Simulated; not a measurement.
# K4Be4B4O12Cr, a composed functional: a self-consistent calculation at fixed positions

Program: an electronic-structure code (development build), plane waves with its own PAW datasets. The cell is a crystal's, with a point defect. It was generated, and needn't be a real material.

## Input

Lengths are in Å, energies in eV and positions fractional. Keys for the starting density, mixing and convergence are left out.

```yaml
crystal:
  lattice:
    - [8.109761, -4.770879, -0.138229]
    - [2.569221, 4.654999, -0.053843]
    - [1.970269, 1.672679, 6.551087]
  atoms:
    - { symbol: K, position: [0.372757, 0.497054, 0.170091] }
    - { symbol: K, position: [0.872137, 0.99021, 0.161671] }
    - { symbol: K, position: [0.134993, 0.99498, 0.836921] }
    - { symbol: K, position: [0.63462, 0.498581, 0.832477] }
    - { symbol: Be, position: [0.176501, 0.902935, 0.342836] }
    - { symbol: Be, position: [0.674199, 0.416535, 0.335304] }
    - { symbol: Be, position: [0.326498, 0.601461, 0.64803] }
    - { symbol: Be, position: [0.821374, 0.072953, 0.6613] }
    - { symbol: B, position: [0.036589, 0.42419, 0.287979] }
    - { symbol: B, position: [0.532354, 0.926332, 0.27815] }
    - { symbol: B, position: [0.471366, 0.085066, 0.714195] }
    - { symbol: B, position: [0.960224, 0.563815, 0.734751] }
    - { symbol: O, position: [0.06218, 0.750421, 0.221188] }
    - { symbol: O, position: [0.556811, 0.247897, 0.206411] }
    - { symbol: O, position: [0.440643, 0.738681, 0.785746] }
    - { symbol: O, position: [0.937097, 0.239488, 0.79805] }
    - { symbol: O, position: [0.173055, 0.269422, 0.259991] }
    - { symbol: O, position: [0.660497, 0.762167, 0.274834] }
    - { symbol: O, position: [0.33499, 0.222293, 0.74992] }
    - { symbol: O, position: [0.829562, 0.754052, 0.737521] }
    - { symbol: O, position: [0.133071, 0.716791, 0.659879] }
    - { symbol: O, position: [0.629577, 0.215921, 0.661219] }
    - { symbol: O, position: [0.370946, 0.772665, 0.351103] }
    - { symbol: O, position: [0.881183, 0.308439, 0.339651] }
    - { symbol: Cr, position: [0.912622, 0.503305, 0.527565] }
kpoints:
  mp_grid: { grid: [2, 4, 3], shift: [0.5, 0.0, 0.0] }
magnetization:
  spin_polarized: false
scf:
  occupations: { method: fermi_dirac }
  lower_state_search: "off"
hamiltonian:
  pseudopotentials: { kind: paw }
  xc: { exchange: rpbe, correlation: lda }
total_charge: -2
basis:
  ecutwfc: 420
```

## Result

- Free energy: -17603.9226 eV per cell, -704.1569 eV per atom (its zero depends on the PAW datasets)
- Energy extrapolated to zero smearing: -17603.7753 eV per cell
- Valence electrons: 144
- k-points at the start of the run: 12
- Spin: not polarised

Electrons near each atom are the smooth valence density's integral over a sphere (radii in Å: K 1.40, Be 1.31, B 1.15, O 0.95, Cr 1.40). The spheres may overlap, only waves up to 11 Å⁻¹ are summed, and the values aren't ionic charges.

| Atom | Electrons |
|---|---|
| K 1 | 8.29 |
| K 2 | 8.19 |
| K 3 | 8.25 |
| K 4 | 8.26 |
| Be 5 | 2.11 |
| Be 6 | 2.03 |
| Be 7 | 2.09 |
| Be 8 | 2.67 |
| B 9 | 3.63 |
| B 10 | 3.35 |
| B 11 | 3.24 |
| B 12 | 3.74 |
| O 13 | 5.78 |
| O 14 | 5.75 |
| O 15 | 5.71 |
| O 16 | 5.78 |
| O 17 | 5.78 |
| O 18 | 5.81 |
| O 19 | 5.78 |
| O 20 | 5.82 |
| O 21 | 5.69 |
| O 22 | 5.74 |
| O 23 | 5.73 |
| O 24 | 5.81 |
| Cr 25 | 14.45 |

Long-wave Fourier components of the smooth valence density, as its integral over the cell times exp(-iG·r), in electrons:

| h k l | d, Å | Re | Im |
|---|---|---|---|
| 1 0 0 | 9.335 | 10.8 | 6.48 |
| 0 0 1 | 6.588 | -10.5 | 2.51 |
| 1 0 1 | 5.725 | -12.2 | -4.59 |
| 1 0 -1 | 5.095 | -7.51 | -7.45 |
| 0 1 0 | 5.001 | -12.6 | 1.09 |
| 0 1 1 | 4.853 | 12.8 | -2.04 |
| 2 0 0 | 4.667 | 12.0 | 10.5 |
| 1 -1 0 | 4.537 | -5.81 | -6.61 |
| 1 1 1 | 4.351 | 25.3 | 6.35 |
| 1 1 0 | 4.290 | 4.45 | -5.55 |
| 1 -1 -1 | 4.261 | 6.05 | 7.20 |
| 2 0 1 | 4.051 | -0.65 | -10.3 |
| 2 0 -1 | 3.605 | -1.60 | -7.41 |
| 2 -1 0 | 3.533 | -5.64 | -8.86 |

This state isn't known to be the ground state.
